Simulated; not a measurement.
# RbAuTe6, a composed functional: a self-consistent calculation at fixed positions

Program: an electronic-structure code (development build), plane waves with its own PAW datasets. The cell is a known structure type with other elements put in, at an estimated volume. It was generated, and needn't be a real material.

## Input

Lengths are in Å, energies in eV and positions fractional. Keys for the starting density, mixing and convergence are left out.

```yaml
crystal:
  lattice:
    - [4.864506, 2.808526, 3.164694]
    - [-4.864506, 2.808526, 3.164694]
    - [0.0, -5.617051, 3.164694]
  atoms:
    - { symbol: Rb, position: [0.5, 0.5001, 0.5] }
    - { symbol: Au, position: [0.0, 0.0, 0.0] }
    - { symbol: Te, position: [0.2787, 0.2787, 0.9493] }
    - { symbol: Te, position: [0.9493, 0.2787, 0.2787] }
    - { symbol: Te, position: [0.2787, 0.9493, 0.2787] }
    - { symbol: Te, position: [0.0507, 0.7213, 0.7213] }
    - { symbol: Te, position: [0.7213, 0.7213, 0.0507] }
    - { symbol: Te, position: [0.7213, 0.0507, 0.7213] }
kpoints:
  mp_grid: { grid: [2, 2, 2], shift: [0, 0, 0] }
magnetization:
  spin_polarized: false
scf:
  occupations: { method: fermi_dirac }
hamiltonian:
  pseudopotentials: { kind: paw }
  xc:
    exchange: hjs_pbesol
    correlation: pbesol
    exx: { coeff: 0.249, omega: 0.186 }
basis:
  ecutwfc: 420
```

## Result

The hybrid ran on the mesh above. Its free energy and density were then corrected to a 3×3×3 mesh, by adding the change that a PBEsol run showed between the two meshes.

- Free energy: -57838.1043 eV per cell, -7229.7630 eV per atom (its zero depends on the PAW datasets)
- Valence electrons: 124
- k-points at the start of the run: 6
- Spin: not polarised

Electrons near each atom are the smooth valence density's integral over a sphere (radii in Å: Rb 1.40, Au 1.40, Te 1.40). The spheres may overlap, only waves up to 11 Å⁻¹ are summed, and the values aren't ionic charges.

| Atom | Electrons |
|---|---|
| Rb 1 | 7.48 |
| Au 2 | 18.81 |
| Te 3 | 14.09 |
| Te 4 | 14.09 |
| Te 5 | 14.09 |
| Te 6 | 14.09 |
| Te 7 | 14.09 |
| Te 8 | 14.09 |

Long-wave Fourier components of the smooth valence density, as its integral over the cell times exp(-iG·r), in electrons:

| h k l | d, Å | Re | Im |
|---|---|---|---|
| 0 0 1 | 6.302 | 25.9 | 0.00 |
| 1 0 0 | 6.302 | 25.9 | 0.00 |
| 0 1 0 | 6.302 | 25.9 | 0.00 |
| 1 0 -1 | 4.864 | 22.9 | 0.00 |
| 0 1 -1 | 4.864 | 22.9 | 0.00 |
| 1 -1 0 | 4.864 | 22.9 | 0.00 |
| 0 1 1 | 4.136 | 4.53 | 0.00 |
| 1 1 0 | 4.136 | 4.53 | 0.00 |
| 1 0 1 | 4.136 | 4.53 | 0.00 |
| 1 -1 -1 | 3.851 | 33.5 | 0.00 |
| 1 1 -1 | 3.851 | 33.5 | 0.00 |
| 1 -1 1 | 3.851 | 33.5 | 0.00 |
| 1 1 1 | 3.165 | -50.4 | 0.00 |
| 0 0 2 | 3.151 | -4.49 | 0.00 |

This state isn't known to be the ground state.
